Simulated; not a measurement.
# Rb2Br6W, r2SCAN with spin-orbit coupling: a self-consistent calculation at fixed positions

Program: an electronic-structure code (development build), plane waves with its own PAW datasets. The cell is strained, with displaced atoms. It was generated, and needn't be a real material.

## Input

Lengths are in Å, energies in eV and positions fractional. Keys for the starting density, mixing and convergence are left out.

```yaml
crystal:
  lattice:
    - [0.012897, 5.23782, 5.252422]
    - [5.284008, 0.013854, 5.251465]
    - [5.32298, 5.275834, -0.025118]
  atoms:
    - { symbol: Rb, position: [0.323845, 0.147848, 0.297927] }
    - { symbol: Rb, position: [0.727678, 0.717227, 0.818956] }
    - { symbol: Br, position: [0.799227, 0.253631, 0.224095] }
    - { symbol: Br, position: [0.250501, 0.722588, 0.231092] }
    - { symbol: Br, position: [0.171059, 0.736748, 0.809563] }
    - { symbol: Br, position: [0.735647, 0.262823, 0.771677] }
    - { symbol: Br, position: [0.199353, 0.28221, 0.809288] }
    - { symbol: Br, position: [0.764869, 0.754112, 0.232142] }
    - { symbol: W, position: [0.952103, 0.035963, 0.013019] }
kpoints:
  mp_grid: { grid: [3, 3, 3], shift: [0.5, 0.5, 0.5] }
magnetization:
  noncollinear: true
  spin_orbit: true
scf:
  occupations: { method: fermi_dirac }
hamiltonian:
  pseudopotentials: { kind: paw_fr }
  xc: r2scan
basis:
  ecutwfc: 500
```

## Result

- Free energy: -33666.8311 eV per cell, -3740.7590 eV per atom (its zero depends on the PAW datasets)
- Energy extrapolated to zero smearing: -33666.7128 eV per cell
- Valence electrons: 74
- k-points at the start of the run: 14
- Spin: spinor wavefunctions, with every site's spin moment under 0.01 μB

Electrons near each atom are the smooth valence density's integral over a sphere (radii in Å: Rb 1.40, Br 1.40, W 1.40). The spheres may overlap, only waves up to 11 Å⁻¹ are summed, and the values aren't ionic charges.

| Atom | Electrons |
|---|---|
| Rb 1 | 7.46 |
| Rb 2 | 7.47 |
| Br 3 | 6.28 |
| Br 4 | 6.10 |
| Br 5 | 6.14 |
| Br 6 | 6.18 |
| Br 7 | 6.14 |
| Br 8 | 6.20 |
| W 9 | 12.35 |

Long-wave Fourier components of the smooth valence density, as its integral over the cell times exp(-iG·r), in electrons:

| h k l | d, Å | Re | Im |
|---|---|---|---|
| 0 0 1 | 6.125 | 19.6 | -1.95 |
| 1 1 1 | 6.086 | 10.7 | 0.20 |
| 1 0 0 | 6.066 | 13.1 | 4.51 |
| 0 1 0 | 6.065 | 11.0 | -1.09 |
| 0 1 1 | 5.297 | 7.39 | -5.33 |
| 1 1 0 | 5.264 | 7.50 | -0.44 |
| 1 0 1 | 5.250 | 10.1 | 8.30 |
| 1 1 2 | 3.747 | 9.99 | -7.38 |
| 1 0 -1 | 3.743 | 12.5 | 2.73 |
| 0 1 -1 | 3.726 | 7.69 | 6.54 |
| 1 2 1 | 3.725 | 10.4 | 3.61 |
| 1 -1 0 | 3.711 | 7.26 | 0.74 |
| 2 1 1 | 3.709 | 8.84 | -0.09 |
| 0 1 2 | 3.204 | 6.77 | -2.74 |

A later search on this cell and these settings reached a state 60 meV per atom lower, so the state above isn't the ground state.
